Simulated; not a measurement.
# Sm2Au2, PBEsol: a self-consistent calculation at fixed positions

Program: an electronic-structure code (development build), plane waves with its own PAW datasets. The cell is a known structure type with other elements put in, at an estimated volume. It was generated, and needn't be a real material.

## Input

Lengths are in Å, energies in eV and positions fractional. Keys for the starting density, mixing and convergence are left out.

```yaml
crystal:
  lattice:
    - [3.82566592, 0.0, 0.0]
    - [1.91283347, -5.6651296, 0.0]
    - [0.0, 0.0, -4.80042485]
  atoms:
    - { symbol: Sm, position: [0.135, 0.73, 0.75], spin: 5, spin_axis: [0.0, 0.0, -1.0] }
    - { symbol: Sm, position: [0.865, 0.27, 0.25], spin: -5, spin_axis: [0.0, 0.0, -1.0] }
    - { symbol: Au, position: [0.435, 0.13, 0.75] }
    - { symbol: Au, position: [0.565, 0.87, 0.25] }
kpoints:
  mp_grid: { grid: [5, 3, 4], shift: [0.5, 0.0, 0.0] }
magnetization:
  noncollinear: true
  spin_orbit: false
scf:
  occupations: { method: cold, width: 0.2824 }
hamiltonian:
  pseudopotentials: { kind: paw }
  xc: pbesol
basis:
  ecutwfc: 420
```

## Result

- Free energy: -42306.3487 eV per cell, -10576.5872 eV per atom (its zero depends on the PAW datasets)
- Energy extrapolated to zero smearing: -42306.3792 eV per cell
- Valence electrons: 70
- k-points at the start of the run: 24
- Spin: spinor wavefunctions
- Total spin moment of the cell: about (0.0, 0.0, 0.0) μB

Electrons near each atom are the smooth valence density's integral over a sphere (radii in Å: Sm 1.40, Au 1.40). The spheres may overlap, only waves up to 11 Å⁻¹ are summed, and the values aren't ionic charges. The spin moments are the program's own, under a smooth weight round each atom that overlaps its neighbours', so an atom can show some of a neighbour's spin and they needn't add up to the total.

| Atom | Electrons | Spin moment (x, y, z), μB |
|---|---|---|
| Sm 1 | 13.76 | 0.00, 0.00, -5.30 |
| Sm 2 | 13.76 | 0.00, 0.00, 5.30 |
| Au 3 | 17.94 | 0.00, 0.00, -0.01 |
| Au 4 | 17.94 | 0.00, 0.00, 0.01 |

Long-wave Fourier components of the smooth valence density, as its integral over the cell times exp(-iG·r), in electrons:

| h k l | d, Å | Re | Im |
|---|---|---|---|
| 0 1 0 | 5.665 | 19.3 | 0.00 |
| 0 1 1 | 3.662 | -0.57 | 0.00 |
| 0 1 -1 | 3.662 | 0.57 | 0.00 |
| 1 0 0 | 3.625 | -11.3 | 0.00 |
| 1 1 0 | 3.625 | -11.3 | 0.00 |
| 1 0 1 | 2.893 | 21.7 | 0.00 |
| 1 0 -1 | 2.893 | -21.7 | 0.00 |
| 1 1 1 | 2.893 | -21.7 | 0.00 |
| 1 1 -1 | 2.893 | 21.7 | 0.00 |
| 0 2 0 | 2.833 | -17.5 | 0.00 |
| 1 2 0 | 2.688 | -20.0 | 0.00 |
| 1 -1 0 | 2.688 | -20.0 | 0.00 |
| 0 2 1 | 2.439 | 22.1 | 0.00 |
| 0 2 -1 | 2.439 | -22.1 | 0.00 |

A later search on this cell and these settings reached a state 17 meV per atom lower, so the state above isn't the ground state. An open f shell has many self-consistent states, and a run often ends in a higher one.
